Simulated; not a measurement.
# FeO4, HSE06: a self-consistent calculation at fixed positions

Program: an electronic-structure code (development build), plane waves with its own PAW datasets. The system is an isolated atom, molecule or cluster in a periodic box.

## Input

Lengths are in Å, energies in eV and positions fractional. Keys for the starting density, mixing and convergence are left out.

```yaml
crystal:
  lattice:
    - [10.46882, 0.0, 0.0]
    - [0.0, 9.519704, 0.0]
    - [0.0, 0.0, 10.846614]
  atoms:
    - { symbol: Fe, position: [0.500108393, 0.505348913, 0.494171274] }
    - { symbol: O, position: [0.633250303, 0.403314721, 0.560148527] }
    - { symbol: O, position: [0.447012601, 0.560941615, 0.6460244] }
    - { symbol: O, position: [0.366749697, 0.596685279, 0.437009935] }
    - { symbol: O, position: [0.53427856, 0.457822989, 0.3539756] }
kpoints:
  mp_grid: { grid: [1, 1, 1], shift: [0, 0, 0] }
magnetization:
  spin_polarized: false
scf:
  occupations: { method: fermi_dirac, width: 0.0205 }
hamiltonian:
  pseudopotentials: { kind: paw }
  xc: hse06
basis:
  ecutwfc: 420
```

## Result

- Free energy: -6730.1196 eV per cell, -1346.0239 eV per atom (its zero depends on the PAW datasets)
- Valence electrons: 40
- k-points at the start of the run: 1
- Spin: not polarised

Electrons near each atom are the smooth valence density's integral over a sphere (radii in Å: Fe 1.40, O 0.95). The spheres may overlap, only waves up to 11 Å⁻¹ are summed, and the values aren't ionic charges.

| Atom | Electrons |
|---|---|
| Fe 1 | 17.56 |
| O 2 | 5.29 |
| O 3 | 5.29 |
| O 4 | 5.34 |
| O 5 | 5.48 |

Long-wave Fourier components of the smooth valence density, as its integral over the cell times exp(-iG·r), in electrons:

| h k l | d, Å | Re | Im |
|---|---|---|---|
| 0 0 1 | 10.847 | -33.3 | -0.60 |
| 1 0 0 | 10.469 | -34.4 | -0.67 |
| 0 1 0 | 9.520 | -35.7 | 1.16 |
| 1 0 1 | 7.533 | 27.7 | 1.07 |
| 1 0 -1 | 7.533 | 29.2 | -0.36 |
| 0 1 1 | 7.155 | 29.4 | -0.10 |
| 0 1 -1 | 7.155 | 30.2 | -1.60 |
| 1 1 0 | 7.043 | 37.0 | -0.49 |
| 1 -1 0 | 7.043 | 25.2 | 1.58 |
| 1 1 1 | 5.907 | -29.5 | -0.09 |
| 1 1 -1 | 5.907 | -32.2 | 1.07 |
| 1 -1 1 | 5.907 | -21.6 | -2.19 |
| 1 -1 -1 | 5.907 | -20.1 | 0.05 |
| 0 0 2 | 5.423 | 18.7 | 1.11 |

A later search on this cell and these settings reached a state 53 meV per atom lower, so the state above isn't the ground state.
